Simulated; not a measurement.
# O3PbTi, LC-ωPBE: a self-consistent calculation at fixed positions

Program: an electronic-structure code (development build), plane waves with its own PAW datasets. The cell is strained, with displaced atoms. It was generated, and needn't be a real material.

## Input

Lengths are in Å, energies in eV and positions fractional. Keys for the starting density, mixing and convergence are left out.

```yaml
crystal:
  lattice:
    - [3.95149291, 0.00988786, 0.02169599]
    - [0.00988786, 3.92946803, -0.04659696]
    - [0.02297922, -0.04935299, 4.14062404]
  atoms:
    - { symbol: O, position: [0.49729031, 0.00519654, 0.6022707] }
    - { symbol: O, position: [0.0029794, 0.49981748, 0.61123801] }
    - { symbol: O, position: [0.5019427, 0.49750046, 0.12816285] }
    - { symbol: Pb, position: [0.00552604, 0.99489613, 0.00860572] }
    - { symbol: Ti, position: [0.50247247, 0.50114716, 0.52011318], spin: 1.0 }
kpoints:
  mp_grid: { grid: [3, 3, 3], shift: [0, 0, 0] }
magnetization:
  spin_polarized: true
scf:
  occupations: { method: gaussian, width: 0.0199 }
hamiltonian:
  pseudopotentials: { kind: paw }
  xc: lc_wpbe
basis:
  ecutwfc: 420
```

## Result

The hybrid ran on the mesh above. Its free energy and density were then corrected to a 5×5×4 mesh, by adding the change that a PBE run showed between the two meshes.

- Free energy: -16104.2537 eV per cell, -3220.8507 eV per atom (its zero depends on the PAW datasets)
- Valence electrons: 44
- k-points at the start of the run: 14
- Spin: collinear, with every site's spin moment under 0.01 μB

Electrons near each atom are the smooth valence density's integral over a sphere (radii in Å: O 0.95, Pb 1.40, Ti 1.40). The spheres may overlap, only waves up to 11 Å⁻¹ are summed, and the values aren't ionic charges.

| Atom | Electrons |
|---|---|
| O 1 | 5.74 |
| O 2 | 5.74 |
| O 3 | 5.85 |
| Pb 4 | 11.74 |
| Ti 5 | 12.36 |

Long-wave Fourier components of the smooth valence density, as the integral over the cell of the density times exp(-iG·r), in electrons:

| h k l | d, Å | Re | Im |
|---|---|---|---|
| 0 0 1 | 4.140 | -3.74 | 3.29 |
| 1 0 0 | 3.951 | -4.31 | -0.31 |
| 0 1 0 | 3.929 | -4.30 | 0.09 |
| 0 1 -1 | 2.884 | 10.7 | -1.48 |
| 1 0 1 | 2.874 | 11.1 | 1.93 |
| 1 0 -1 | 2.842 | 10.8 | -2.28 |
| 0 1 1 | 2.816 | 10.5 | 1.93 |
| 1 1 0 | 2.793 | 9.24 | -0.01 |
| 1 -1 0 | 2.779 | 9.19 | -0.76 |
| 1 -1 1 | 2.334 | 8.16 | -7.21 |
| 1 1 -1 | 2.325 | 8.21 | 6.92 |
| 1 1 1 | 2.306 | 8.01 | -6.79 |
| 1 -1 -1 | 2.281 | 7.94 | 6.45 |
| 0 0 2 | 2.070 | 10.6 | -11.2 |

This state isn't known to be the ground state. A hybrid can settle in a wrong state on a partly filled d or f shell, so these values are doubtful.
